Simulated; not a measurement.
# Sr3P6Cu12, PBE: a self-consistent calculation at fixed positions

Program: an electronic-structure code (development build), plane waves with its own PAW datasets. The cell is a slab in vacuum. It was generated, and needn't be a real material.

## Input

Lengths are in Å, energies in eV and positions fractional. Keys for the starting density, mixing and convergence are left out.

```yaml
crystal:
  lattice:
    - [4.140128, 0.0, 0.0]
    - [2.107572, -3.610088, 0.0]
    - [0.0, 0.0, 36.089975]
  atoms:
    - { symbol: Sr, position: [0.965617, 0.958357, 0.024598] }
    - { symbol: Sr, position: [0.617667, 0.591383, 0.249894] }
    - { symbol: Sr, position: [0.216613, 0.310002, 0.461669] }
    - { symbol: P, position: [0.919134, 0.960977, 0.186157] }
    - { symbol: P, position: [0.549857, 0.626776, 0.40017] }
    - { symbol: P, position: [0.169868, 0.355053, 0.618201] }
    - { symbol: P, position: [0.572556, 0.656012, 0.082552] }
    - { symbol: P, position: [0.187916, 0.314864, 0.296299] }
    - { symbol: P, position: [0.853097, 0.995413, 0.516762] }
    - { symbol: Cu, position: [0.920818, 0.933881, 0.122795] }
    - { symbol: Cu, position: [0.523976, 0.662585, 0.335261] }
    - { symbol: Cu, position: [0.206934, 0.300095, 0.551477] }
    - { symbol: Cu, position: [0.557516, 0.643049, 0.150014] }
    - { symbol: Cu, position: [0.222892, 0.296284, 0.362856] }
    - { symbol: Cu, position: [0.82395, 0.01468, 0.584424] }
    - { symbol: Cu, position: [0.299095, 0.273481, 0.099988] }
    - { symbol: Cu, position: [0.898983, 0.997291, 0.315192] }
    - { symbol: Cu, position: [0.477864, 0.625538, 0.52741] }
    - { symbol: Cu, position: [0.209305, 0.279562, 0.176971] }
    - { symbol: Cu, position: [0.882096, 0.971001, 0.386314] }
    - { symbol: Cu, position: [0.487833, 0.64271, 0.604511] }
kpoints:
  mp_grid: { grid: [5, 5, 1], shift: [0.0, 0.5, 0.0] }
magnetization:
  spin_polarized: false
scf:
  occupations: { method: fermi_dirac }
  lower_state_search: "off"
hamiltonian:
  pseudopotentials: { kind: paw }
  xc: pbe
basis:
  ecutwfc: 420
```

## Result

- Free energy: -94673.5924 eV per cell, -4508.2663 eV per atom (its zero depends on the PAW datasets)
- Energy extrapolated to zero smearing: -94673.4814 eV per cell
- Valence electrons: 288
- k-points at the start of the run: 13
- Spin: not polarised

Electrons near each atom are the smooth valence density's integral over a sphere (radii in Å: Sr 1.40, P 1.39, Cu 1.40). The spheres may overlap, only waves up to 11 Å⁻¹ are summed, and the values aren't ionic charges.

| Atom | Electrons |
|---|---|
| Sr 1 | 8.00 |
| Sr 2 | 8.16 |
| Sr 3 | 8.04 |
| P 4 | 4.66 |
| P 5 | 4.59 |
| P 6 | 4.48 |
| P 7 | 4.58 |
| P 8 | 4.71 |
| P 9 | 4.66 |
| Cu 10 | 18.76 |
| Cu 11 | 18.78 |
| Cu 12 | 18.70 |
| Cu 13 | 18.66 |
| Cu 14 | 18.70 |
| Cu 15 | 18.65 |
| Cu 16 | 18.65 |
| Cu 17 | 18.80 |
| Cu 18 | 18.79 |
| Cu 19 | 18.72 |
| Cu 20 | 18.77 |
| Cu 21 | 18.69 |

Long-wave Fourier components of the smooth valence density, as its integral over the cell times exp(-iG·r), in electrons:

| h k l | d, Å | Re | Im |
|---|---|---|---|
| 0 0 1 | 36.090 | -71.1 | -111 |
| 0 0 2 | 18.045 | 23.5 | -59.2 |
| 0 0 3 | 12.030 | -11.0 | 6.49 |
| 0 0 4 | 9.023 | -88.7 | -72.7 |
| 0 0 5 | 7.218 | 7.11 | 105 |
| 0 0 6 | 6.015 | 15.7 | -6.93 |
| 0 0 7 | 5.156 | 17.5 | -6.80 |
| 0 0 8 | 4.511 | 12.2 | 11.1 |
| 0 0 9 | 4.010 | 3.98 | -17.4 |
| 0 1 0 | 3.610 | 5.54 | -4.35 |
| 0 0 10 | 3.609 | 9.23 | -8.90 |
| 1 1 0 | 3.608 | 13.5 | 3.28 |
| 0 1 1 | 3.592 | 1.16 | -12.7 |
| 0 1 -1 | 3.592 | 14.2 | 6.56 |

This state isn't known to be the ground state.
